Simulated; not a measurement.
# Bi4Hf2S6, a composed functional: a self-consistent calculation at fixed positions

Program: an electronic-structure code (development build), plane waves with its own PAW datasets. The cell is a known structure type with other elements put in, at an estimated volume. It was generated, and needn't be a real material.

## Input

Lengths are in Å, energies in eV and positions fractional. Keys for the starting density, mixing and convergence are left out.

```yaml
crystal:
  lattice:
    - [7.922006, 0.0, 0.0]
    - [0.0, 3.770589, 0.0]
    - [-1.335376, 0.0, 10.232905]
  atoms:
    - { symbol: Bi, position: [0.06445, 0.25, 0.65805] }
    - { symbol: Bi, position: [0.93555, 0.75, 0.34195] }
    - { symbol: Bi, position: [0.74973, 0.25, 0.00293] }
    - { symbol: Bi, position: [0.25027, 0.75, 0.99707] }
    - { symbol: Hf, position: [0.4096, 0.25, 0.33423] }
    - { symbol: Hf, position: [0.5904, 0.75, 0.66577] }
    - { symbol: S, position: [0.13036, 0.25, 0.19044] }
    - { symbol: S, position: [0.86964, 0.75, 0.80956] }
    - { symbol: S, position: [0.45271, 0.25, 0.78917] }
    - { symbol: S, position: [0.54729, 0.75, 0.21083] }
    - { symbol: S, position: [0.69076, 0.25, 0.51355] }
    - { symbol: S, position: [0.30924, 0.75, 0.48645] }
kpoints:
  mp_grid: { grid: [3, 5, 2], shift: [0.5, 0.0, 0.0] }
magnetization:
  spin_polarized: false
scf:
  occupations: { method: fermi_dirac, width: 0.0222 }
  lower_state_search: "off"
hamiltonian:
  pseudopotentials: { kind: paw }
  xc: { exchange: r2scan, correlation: pbe }
basis:
  ecutwfc: 500
```

## Result

- Free energy: -86540.7265 eV per cell, -7211.7272 eV per atom (its zero depends on the PAW datasets)
- Energy extrapolated to zero smearing: -86540.7180 eV per cell
- Valence electrons: 148
- k-points at the start of the run: 12
- Spin: not polarised

Electrons near each atom are the smooth valence density's integral over a sphere (radii in Å: Bi 1.40, Hf 1.40, S 1.32). The spheres may overlap, only waves up to 11 Å⁻¹ are summed, and the values aren't ionic charges.

| Atom | Electrons |
|---|---|
| Bi 1 | 12.59 |
| Bi 2 | 12.59 |
| Bi 3 | 12.57 |
| Bi 4 | 12.57 |
| Hf 5 | 23.80 |
| Hf 6 | 23.80 |
| S 7 | 5.33 |
| S 8 | 5.33 |
| S 9 | 5.36 |
| S 10 | 5.36 |
| S 11 | 5.43 |
| S 12 | 5.43 |

Long-wave Fourier components of the smooth valence density, as its integral over the cell times exp(-iG·r), in electrons:

| h k l | d, Å | Re | Im |
|---|---|---|---|
| 0 0 1 | 10.233 | -16.8 | 0.00 |
| 1 0 0 | 7.855 | -22.9 | 0.00 |
| 1 0 -1 | 6.661 | 28.6 | 0.00 |
| 1 0 1 | 5.875 | -6.51 | 0.00 |
| 0 0 2 | 5.117 | -13.5 | 0.00 |
| 1 0 -2 | 4.566 | -1.88 | 0.00 |
| 1 0 2 | 4.054 | 20.0 | 0.00 |
| 2 0 0 | 3.928 | 10.9 | 0.00 |
| 2 0 -1 | 3.837 | -61.3 | 0.00 |
| 0 1 1 | 3.538 | -16.9 | 0.00 |
| 0 1 -1 | 3.538 | 16.9 | 0.00 |
| 2 0 1 | 3.518 | 4.21 | 0.00 |
| 0 0 3 | 3.411 | 56.2 | 0.00 |
| 1 1 0 | 3.399 | -9.98 | 0.00 |

This state isn't known to be the ground state.
